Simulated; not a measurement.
# Au2TmIn, PBE: a self-consistent calculation at fixed positions

Program: an electronic-structure code (development build), plane waves with its own PAW datasets. The cell matches entry 1510433 of the Crystallography Open Database, at 1.012 times its volume per atom.

## Input

Lengths are in Å, energies in eV and positions fractional. Keys for the starting density, mixing and convergence are left out.

```yaml
crystal:
  lattice:
    - [0.0, 3.441467, 3.441467]
    - [3.441467, 0.0, 3.441467]
    - [3.441467, 3.441467, 0.0]
  atoms:
    - { symbol: Au, position: [0.25, 0.25, 0.25] }
    - { symbol: Au, position: [0.75, 0.75, 0.75] }
    - { symbol: Tm, position: [0.5, 0.5, 0.5] }
    - { symbol: In, position: [0.0, 0.0, 0.0] }
kpoints:
  mp_grid: { grid: [5, 5, 5], shift: [0.0, 0.0, 0.0] }
magnetization:
  spin_polarized: false
scf:
  occupations: { method: fermi_dirac }
  lower_state_search: "off"
hamiltonian:
  pseudopotentials: { kind: paw }
  xc: pbe
basis:
  ecutwfc: 420
```

## Result

- Free energy: -44810.4482 eV per cell, -11202.6120 eV per atom (its zero depends on the PAW datasets)
- Energy extrapolated to zero smearing: -44810.2443 eV per cell
- Valence electrons: 74
- k-points at the start of the run: 10
- Spin: not polarised

Electrons near each atom are the smooth valence density's integral over a sphere (radii in Å: Au 1.40, Tm 1.40, In 1.40). The spheres may overlap, only waves up to 11 Å⁻¹ are summed, and the values aren't ionic charges.

| Atom | Electrons |
|---|---|
| Au 1 | 17.89 |
| Au 2 | 17.89 |
| Tm 3 | 20.96 |
| In 4 | 11.48 |

Long-wave Fourier components of the smooth valence density, as its integral over the cell times exp(-iG·r), in electrons:

| h k l | d, Å | Re | Im |
|---|---|---|---|
| 0 1 0 | 3.974 | -8.81 | 0.00 |
| 1 0 0 | 3.974 | -8.81 | 0.00 |
| 1 1 1 | 3.974 | -8.81 | 0.00 |
| 0 0 1 | 3.974 | -8.81 | 0.00 |
| 0 1 1 | 3.442 | -0.76 | 0.00 |
| 1 0 1 | 3.442 | -0.76 | 0.00 |
| 1 1 0 | 3.442 | -0.76 | 0.00 |
| 1 2 1 | 2.433 | 38.6 | 0.00 |
| 2 1 1 | 2.433 | 38.6 | 0.00 |
| 0 1 -1 | 2.433 | 38.6 | 0.00 |
| 1 0 -1 | 2.433 | 38.6 | 0.00 |
| 1 1 2 | 2.433 | 38.6 | 0.00 |
| 1 -1 0 | 2.433 | 38.6 | 0.00 |
| 0 2 1 | 2.075 | -7.06 | 0.00 |

This state isn't known to be the ground state.
